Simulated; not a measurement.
# Cr2As2, a composed functional: a self-consistent calculation at fixed positions

Program: an electronic-structure code (development build), plane waves with its own PAW datasets. The system is an isolated atom, molecule or cluster in a periodic box.

## Input

Lengths are in Å, energies in eV and positions fractional. Keys for the starting density, mixing and convergence are left out.

```yaml
crystal:
  lattice:
    - [14.744561, 0.0, 0.0]
    - [0.0, 14.852747, 0.0]
    - [0.0, 0.0, 13.75086]
  atoms:
    - { symbol: Cr, position: [0.452353568, 0.450531733, 0.538994677], spin: 3 }
    - { symbol: As, position: [0.450617186, 0.612826435, 0.581801362] }
    - { symbol: As, position: [0.609985607, 0.387173565, 0.539120156] }
    - { symbol: Cr, position: [0.390014393, 0.592526257, 0.418198638], spin: 3 }
kpoints:
  mp_grid: { grid: [1, 1, 1], shift: [0, 0, 0] }
magnetization:
  spin_polarized: true
scf:
  occupations: { method: gaussian, width: 0.0142 }
hamiltonian:
  pseudopotentials: { kind: paw }
  xc:
    exchange: pbe
    correlation: pbe
    exx: { coeff: 0.23, omega: 0.285 }
basis:
  ecutwfc: 420
```

## Result

- Free energy: -16461.5329 eV per cell, -4115.3832 eV per atom (its zero depends on the PAW datasets)
- Valence electrons: 58
- k-points at the start of the run: 1
- Spin: collinear
- Total spin moment of the cell: about 6.0 μB

Electrons near each atom are the smooth valence density's integral over a sphere (radii in Å: Cr 1.40, As 1.40). The spheres may overlap, only waves up to 11 Å⁻¹ are summed, and the values aren't ionic charges. The spin moments are the program's own, from other spheres that don't overlap.

| Atom | Electrons | Spin moment, μB |
|---|---|---|
| Cr 1 | 12.99 | 3.70 |
| As 2 | 13.87 | -0.56 |
| As 3 | 13.68 | -0.87 |
| Cr 4 | 12.92 | 3.93 |

Long-wave Fourier components of the smooth valence density, as its integral over the cell times exp(-iG·r), in electrons:

| h k l | d, Å | Re | Im |
|---|---|---|---|
| 0 1 0 | 14.853 | -46.8 | 3.32 |
| 1 0 0 | 14.745 | -49.0 | -7.60 |
| 0 0 1 | 13.751 | -52.2 | 7.64 |
| 1 1 0 | 10.464 | 52.1 | 3.59 |
| 1 -1 0 | 10.464 | 27.3 | 10.6 |
| 0 1 1 | 10.090 | 44.3 | -7.33 |
| 0 1 -1 | 10.090 | 40.1 | 4.25 |
| 1 0 1 | 10.056 | 40.9 | -1.64 |
| 1 0 -1 | 10.056 | 47.3 | 13.6 |
| 1 1 1 | 8.327 | -45.4 | 2.42 |
| 1 1 -1 | 8.327 | -48.5 | -10.1 |
| 1 -1 1 | 8.327 | -21.3 | -2.17 |
| 1 -1 -1 | 8.327 | -28.2 | -13.2 |
| 0 2 0 | 7.426 | 19.8 | -4.36 |

This state isn't known to be the ground state.
